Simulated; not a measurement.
# B6Ni3Li2, r2SCAN: a self-consistent calculation at fixed positions

Program: an electronic-structure code (development build), plane waves with its own PAW datasets. The cell is a known structure type with other elements put in, at an estimated volume. It was generated, and needn't be a real material.

## Input

Lengths are in Å, energies in eV and positions fractional. Keys for the starting density, mixing and convergence are left out.

```yaml
crystal:
  lattice:
    - [3.560213, 4.024487, 0.0]
    - [3.560213, -4.024487, 0.0]
    - [0.0, 0.0, -3.209325]
  atoms:
    - { symbol: B, position: [0.391, 0.077, 0.5] }
    - { symbol: B, position: [0.609, 0.923, 0.5] }
    - { symbol: B, position: [0.077, 0.391, 0.5] }
    - { symbol: B, position: [0.923, 0.609, 0.5] }
    - { symbol: Ni, position: [0.0, 0.0, 0.5] }
    - { symbol: B, position: [0.376, 0.376, 0.5] }
    - { symbol: B, position: [0.624, 0.624, 0.5] }
    - { symbol: Ni, position: [0.223, 0.223, 0.0] }
    - { symbol: Ni, position: [0.777, 0.777, 0.0] }
    - { symbol: Li, position: [0.2768, 0.7232, 0.0] }
    - { symbol: Li, position: [0.7232, 0.2768, 0.0] }
kpoints:
  mp_grid: { grid: [4, 4, 6], shift: [0.0, 0.0, 0.0] }
magnetization:
  spin_polarized: false
scf:
  occupations: { method: cold, width: 0.0293 }
  lower_state_search: "off"
hamiltonian:
  pseudopotentials: { kind: paw }
  xc: r2scan
basis:
  ecutwfc: 500
```

## Result

- Free energy: -18884.8175 eV per cell, -1716.8016 eV per atom (its zero depends on the PAW datasets)
- Energy extrapolated to zero smearing: -18884.8172 eV per cell
- Valence electrons: 78
- k-points at the start of the run: 28
- Spin: not polarised

Electrons near each atom are the smooth valence density's integral over a sphere (radii in Å: B 1.15, Ni 1.38, Li 1.40). The spheres may overlap, only waves up to 11 Å⁻¹ are summed, and the values aren't ionic charges.

| Atom | Electrons |
|---|---|
| B 1 | 3.56 |
| B 2 | 3.56 |
| B 3 | 3.56 |
| B 4 | 3.56 |
| Ni 5 | 18.55 |
| B 6 | 3.67 |
| B 7 | 3.67 |
| Ni 8 | 18.87 |
| Ni 9 | 18.87 |
| Li 10 | 3.07 |
| Li 11 | 3.07 |

Long-wave Fourier components of the smooth valence density, as its integral over the cell times exp(-iG·r), in electrons:

| h k l | d, Å | Re | Im |
|---|---|---|---|
| 0 1 0 | 5.333 | 18.1 | 0.00 |
| 1 0 0 | 5.333 | 18.1 | 0.00 |
| 1 -1 0 | 4.024 | 42.4 | 0.00 |
| 1 1 0 | 3.560 | -15.7 | 0.00 |
| 0 0 1 | 3.209 | 8.50 | 0.00 |
| 0 1 1 | 2.750 | -7.68 | 0.00 |
| 0 1 -1 | 2.750 | -7.68 | 0.00 |
| 1 0 1 | 2.750 | -7.68 | 0.00 |
| 1 0 -1 | 2.750 | -7.68 | 0.00 |
| 0 2 0 | 2.667 | -12.7 | 0.00 |
| 2 0 0 | 2.667 | -12.7 | 0.00 |
| 1 -2 0 | 2.511 | 16.3 | 0.00 |
| 2 -1 0 | 2.511 | 16.3 | 0.00 |
| 1 -1 1 | 2.509 | 8.82 | 0.00 |

This state isn't known to be the ground state.
